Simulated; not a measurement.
# In2Sb4S8Br2, r2SCAN: a self-consistent calculation at fixed positions

Program: an electronic-structure code (development build), plane waves with its own PAW datasets. The cell is strained, with displaced atoms. It was generated, and needn't be a real material.

## Input

Lengths are in Å, energies in eV and positions fractional. Keys for the starting density, mixing and convergence are left out.

```yaml
crystal:
  lattice:
    - [-0.086056, 3.715479, -0.100567]
    - [9.596389, -2.082247, 0.163544]
    - [-4.335816, 2.220815, -10.355165]
  atoms:
    - { symbol: In, position: [0.335149, 0.105485, 0.404174] }
    - { symbol: In, position: [0.613018, 0.905258, 0.583307] }
    - { symbol: Sb, position: [0.041582, 0.308916, 0.220836] }
    - { symbol: Sb, position: [0.96964, 0.674857, 0.790854] }
    - { symbol: Sb, position: [0.764934, 0.321018, 0.86555] }
    - { symbol: Sb, position: [0.296164, 0.681279, 0.109201] }
    - { symbol: S, position: [0.244142, 0.070059, 0.659347] }
    - { symbol: S, position: [0.835158, 0.926074, 0.305108] }
    - { symbol: S, position: [0.266756, 0.490958, 0.853898] }
    - { symbol: S, position: [0.578626, 0.482187, 0.137169] }
    - { symbol: S, position: [0.14313, 0.167237, 0.959466] }
    - { symbol: S, position: [0.82559, 0.776212, 0.011515] }
    - { symbol: S, position: [0.446244, 0.157114, 0.213265] }
    - { symbol: S, position: [0.516517, 0.85269, 0.763986] }
    - { symbol: Br, position: [0.890675, 0.299948, 0.563387] }
    - { symbol: Br, position: [0.05687, 0.669438, 0.446192] }
kpoints:
  mp_grid: { grid: [5, 2, 2], shift: [0.5, 0.5, 0.5] }
magnetization:
  spin_polarized: false
scf:
  occupations: { method: fermi_dirac }
  lower_state_search: "off"
hamiltonian:
  pseudopotentials: { kind: paw }
  xc: r2scan
total_charge: -1
basis:
  ecutwfc: 500
```

## Result

- Free energy: -50044.3253 eV per cell, -3127.7703 eV per atom (its zero depends on the PAW datasets)
- Energy extrapolated to zero smearing: -50044.2707 eV per cell
- Valence electrons: 149
- k-points at the start of the run: 10
- Spin: not polarised

Electrons near each atom are the smooth valence density's integral over a sphere (radii in Å: In 1.40, Sb 1.40, S 1.32, Br 1.40). The spheres may overlap, only waves up to 11 Å⁻¹ are summed, and the values aren't ionic charges.

| Atom | Electrons |
|---|---|
| In 1 | 11.62 |
| In 2 | 11.80 |
| Sb 3 | 13.23 |
| Sb 4 | 13.22 |
| Sb 5 | 13.15 |
| Sb 6 | 13.16 |
| S 7 | 5.60 |
| S 8 | 5.43 |
| S 9 | 5.63 |
| S 10 | 5.38 |
| S 11 | 5.23 |
| S 12 | 5.72 |
| S 13 | 5.68 |
| S 14 | 5.52 |
| Br 15 | 6.18 |
| Br 16 | 6.13 |

Long-wave Fourier components of the smooth valence density, as its integral over the cell times exp(-iG·r), in electrons:

| h k l | d, Å | Re | Im |
|---|---|---|---|
| 0 0 1 | 10.243 | 8.58 | 1.71 |
| 0 1 0 | 8.774 | 0.20 | -1.97 |
| 0 1 -1 | 8.527 | -15.4 | 4.36 |
| 0 1 1 | 5.653 | -38.5 | 0.77 |
| 0 1 -2 | 5.457 | -6.47 | 7.79 |
| 0 0 2 | 5.121 | -11.5 | 1.03 |
| 0 2 -1 | 4.770 | -8.11 | -3.01 |
| 0 2 0 | 4.387 | -24.8 | -3.56 |
| 0 2 -2 | 4.264 | -2.69 | -4.97 |
| 0 1 2 | 3.816 | 19.7 | 2.80 |
| 0 1 -3 | 3.715 | -5.41 | -2.74 |
| 1 -1 1 | 3.674 | 9.62 | -6.15 |
| 1 0 0 | 3.576 | 8.85 | -3.64 |
| 0 2 1 | 3.557 | -21.7 | -0.42 |

This state isn't known to be the ground state.
